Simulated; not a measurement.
# Re4Ga4Si4, PBE: a self-consistent calculation at fixed positions

Program: an electronic-structure code (development build), plane waves with its own PAW datasets. The cell is strained, with displaced atoms. It was generated, and needn't be a real material.

## Input

Lengths are in Å, energies in eV and positions fractional. Keys for the starting density, mixing and convergence are left out.

```yaml
crystal:
  lattice:
    - [6.373385, -0.137916, -0.187325]
    - [-0.068958, 3.288758, 0.069243]
    - [-0.236165, 0.174592, 7.988828]
  atoms:
    - { symbol: Re, position: [0.372449, 0.743172, 0.73238] }
    - { symbol: Re, position: [0.874981, 0.768619, 0.727598] }
    - { symbol: Re, position: [0.117478, 0.255331, 0.26836] }
    - { symbol: Re, position: [0.631407, 0.225391, 0.271635] }
    - { symbol: Ga, position: [0.130152, 0.245128, 0.924607] }
    - { symbol: Ga, position: [0.625669, 0.21199, 0.916506] }
    - { symbol: Ga, position: [0.379679, 0.749482, 0.083775] }
    - { symbol: Ga, position: [0.862885, 0.755405, 0.094538] }
    - { symbol: Si, position: [0.379437, 0.737397, 0.414317] }
    - { symbol: Si, position: [0.868606, 0.737481, 0.420186] }
    - { symbol: Si, position: [0.125234, 0.249723, 0.59062] }
    - { symbol: Si, position: [0.630215, 0.248001, 0.597433] }
kpoints:
  mp_grid: { grid: [3, 6, 3], shift: [0.0, 0.0, 0.0] }
magnetization:
  spin_polarized: false
scf:
  occupations: { method: fermi_dirac }
  lower_state_search: "off"
hamiltonian:
  pseudopotentials: { kind: paw }
  xc: pbe
basis:
  ecutwfc: 420
```

## Result

- Free energy: -61149.9933 eV per cell, -5095.8328 eV per atom (its zero depends on the PAW datasets)
- Energy extrapolated to zero smearing: -61149.9826 eV per cell
- Valence electrons: 128
- k-points at the start of the run: 28
- Spin: not polarised

Electrons near each atom are the smooth valence density's integral over a sphere (radii in Å: Re 1.40, Ga 1.40, Si 1.40). The spheres may overlap, only waves up to 11 Å⁻¹ are summed, and the values aren't ionic charges.

| Atom | Electrons |
|---|---|
| Re 1 | 13.87 |
| Re 2 | 13.92 |
| Re 3 | 13.80 |
| Re 4 | 13.92 |
| Ga 5 | 12.38 |
| Ga 6 | 12.45 |
| Ga 7 | 12.42 |
| Ga 8 | 12.47 |
| Si 9 | 3.83 |
| Si 10 | 4.00 |
| Si 11 | 3.94 |
| Si 12 | 3.99 |

Long-wave Fourier components of the smooth valence density, as its integral over the cell times exp(-iG·r), in electrons:

| h k l | d, Å | Re | Im |
|---|---|---|---|
| 0 0 1 | 7.973 | 23.8 | -0.89 |
| 1 0 0 | 6.361 | -0.24 | 1.50 |
| 1 0 -1 | 5.118 | -2.65 | 0.38 |
| 1 0 1 | 4.839 | 0.21 | -1.63 |
| 0 0 2 | 3.987 | -17.0 | -1.51 |
| 1 0 -2 | 3.469 | -2.00 | -0.60 |
| 1 0 2 | 3.294 | -0.32 | -2.37 |
| 0 1 0 | 3.284 | 4.47 | 0.32 |
| 2 0 0 | 3.181 | -1.89 | -0.03 |
| 0 1 1 | 3.082 | -10.5 | 0.35 |
| 2 0 -1 | 3.014 | 11.2 | -0.51 |
| 0 1 -1 | 2.994 | 14.4 | -1.20 |
| 1 -1 0 | 2.968 | -0.77 | 4.93 |
| 2 0 1 | 2.897 | -12.6 | -0.94 |

This state isn't known to be the ground state.
